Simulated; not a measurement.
# Er2Al4Ge4, PBE +U: a self-consistent calculation at fixed positions

Program: an electronic-structure code (development build), plane waves with its own PAW datasets. The cell is a known structure type with other elements put in, at an estimated volume. It was generated, and needn't be a real material.

## Input

Lengths are in Å, energies in eV and positions fractional. Keys for the starting density, mixing and convergence are left out.

```yaml
crystal:
  lattice:
    - [2.08313037, 3.60809263, 0.0]
    - [6.24939111, -3.60809263, 0.0]
    - [0.0, 0.0, 7.16013401]
  atoms:
    - { symbol: Er, position: [0.0, 0.0, 0.0], spin: 3.0 }
    - { symbol: Er, position: [0.5, 0.5, 0.0], spin: -3.0 }
    - { symbol: Al, position: [0.0, 0.3333, 0.6293] }
    - { symbol: Al, position: [0.5, 0.8333, 0.6293] }
    - { symbol: Al, position: [0.0, 0.6667, 0.3707] }
    - { symbol: Al, position: [0.5, 0.1667, 0.3707] }
    - { symbol: Ge, position: [0.0, 0.3333, 0.26217] }
    - { symbol: Ge, position: [0.5, 0.8333, 0.26217] }
    - { symbol: Ge, position: [0.0, 0.6667, 0.73783] }
    - { symbol: Ge, position: [0.5, 0.1667, 0.73783] }
kpoints:
  mp_grid: { grid: [4, 3, 3], shift: [0.0, 0.5, 0.5] }
magnetization:
  spin_polarized: true
scf:
  occupations: { method: fermi_dirac }
hamiltonian:
  pseudopotentials: { kind: paw }
  xc: pbe
  hubbard:
    projectors: all-electron-ortho-atomic
    sites: [{ species: Er, l: f, u_eff: 5.92 }]
basis:
  ecutwfc: 420
```

## Result

- Free energy: -43506.8410 eV per cell, -4350.6841 eV per atom (its zero depends on the PAW datasets)
- Energy extrapolated to zero smearing: -43506.7879 eV per cell
- Valence electrons: 112
- k-points at the start of the run: 19 (the crystal's symmetry wasn't imposed)
- Spin: collinear
- Total spin moment of the cell: about 0.0 μB

Electrons near each atom are the smooth valence density's integral over a sphere (radii in Å: Er 1.40, Al 1.40, Ge 1.40). The spheres may overlap, only waves up to 11 Å⁻¹ are summed, and the values aren't ionic charges. The spin moments are the program's own, from other spheres that don't overlap.

| Atom | Electrons | Spin moment, μB |
|---|---|---|
| Er 1 | 20.06 | 2.17 |
| Er 2 | 20.06 | -2.17 |
| Al 3 | 2.17 | 0.00 |
| Al 4 | 2.17 | 0.00 |
| Al 5 | 2.17 | 0.00 |
| Al 6 | 2.17 | 0.00 |
| Ge 7 | 13.21 | 0.00 |
| Ge 8 | 13.21 | 0.00 |
| Ge 9 | 13.21 | 0.00 |
| Ge 10 | 13.21 | 0.00 |

Long-wave Fourier components of the smooth valence density, as its integral over the cell times exp(-iG·r), in electrons:

| h k l | d, Å | Re | Im |
|---|---|---|---|
| 0 0 1 | 7.160 | 30.0 | 0.00 |
| 1 -1 0 | 3.608 | 9.10 | 0.00 |
| 0 2 0 | 3.608 | 9.09 | 0.00 |
| 1 1 0 | 3.608 | 9.10 | 0.00 |
| 0 0 2 | 3.580 | -10.3 | 0.00 |
| 1 -1 1 | 3.222 | 66.3 | 0.00 |
| 1 -1 -1 | 3.222 | -0.49 | 0.00 |
| 0 2 1 | 3.222 | 66.3 | 0.00 |
| 0 2 -1 | 3.222 | -0.45 | 0.00 |
| 1 1 1 | 3.222 | -0.49 | 0.00 |
| 1 1 -1 | 3.222 | 66.3 | 0.00 |
| 1 -1 2 | 2.541 | 39.2 | 0.00 |
| 1 -1 -2 | 2.541 | 47.4 | 0.00 |
| 0 2 2 | 2.541 | 39.2 | 0.00 |

This state isn't known to be the ground state. An open f shell has many self-consistent states, and a run often ends in a higher one.
